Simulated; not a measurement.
# TmIn2Ru2, r2SCAN: a self-consistent calculation at fixed positions

Program: an electronic-structure code (development build), plane waves with its own PAW datasets. The cell is a known structure type with other elements put in, then strained and with its atoms displaced. It was generated, and needn't be a real material.

## Input

Lengths are in Å, energies in eV and positions fractional. Keys for the starting density, mixing and convergence are left out.

```yaml
crystal:
  lattice:
    - [-0.017797, 4.351722, 0.013033]
    - [4.43429, -0.017797, -0.043308]
    - [2.257742, 2.152067, -4.966554]
  atoms:
    - { symbol: Tm, position: [0.998244, 0.973406, 0.995903] }
    - { symbol: In, position: [0.343568, 0.296142, 0.330481] }
    - { symbol: In, position: [0.464386, 0.514615, 0.798861] }
    - { symbol: Ru, position: [0.782659, 0.28711, 0.487074] }
    - { symbol: Ru, position: [0.277072, 0.756395, 0.457187] }
kpoints:
  mp_grid: { grid: [5, 5, 4], shift: [0.5, 0.0, 0.0] }
magnetization:
  spin_polarized: false
scf:
  occupations: { method: fermi_dirac, width: 0.103 }
  lower_state_search: standard
hamiltonian:
  pseudopotentials: { kind: paw }
  xc: r2scan
basis:
  ecutwfc: 500
```

## Result

- Free energy: -35922.1727 eV per cell, -7184.4345 eV per atom (its zero depends on the PAW datasets)
- Energy extrapolated to zero smearing: -35921.9587 eV per cell
- Valence electrons: 81
- k-points at the start of the run: 51
- Spin: not polarised

Electrons near each atom are the smooth valence density's integral over a sphere (radii in Å: Tm 1.40, In 1.40, Ru 1.40). The spheres may overlap, only waves up to 11 Å⁻¹ are summed, and the values aren't ionic charges.

| Atom | Electrons |
|---|---|
| Tm 1 | 20.88 |
| In 2 | 12.61 |
| In 3 | 12.01 |
| Ru 4 | 15.51 |
| Ru 5 | 15.66 |

Long-wave Fourier components of the smooth valence density, as its integral over the cell times exp(-iG·r), in electrons:

| h k l | d, Å | Re | Im |
|---|---|---|---|
| 0 0 1 | 4.951 | -8.43 | -3.29 |
| 0 1 1 | 4.077 | 12.3 | 1.69 |
| 0 1 0 | 4.017 | 3.61 | -4.77 |
| 1 0 0 | 3.993 | 4.22 | -9.72 |
| 1 0 1 | 3.975 | 10.4 | -0.32 |
| 1 -1 0 | 3.118 | 10.7 | -1.36 |
| 1 1 1 | 3.093 | 5.29 | 15.3 |
| 0 1 2 | 2.673 | 21.3 | -0.41 |
| 1 -1 -1 | 2.660 | 33.4 | -5.27 |
| 1 0 -1 | 2.637 | 19.0 | 4.46 |
| 1 1 2 | 2.635 | 22.4 | 0.42 |
| 0 1 -1 | 2.623 | 19.5 | 9.87 |
| 1 0 2 | 2.622 | 30.6 | -1.31 |
| 1 -1 1 | 2.617 | 26.3 | 2.19 |

This state isn't known to be the ground state.
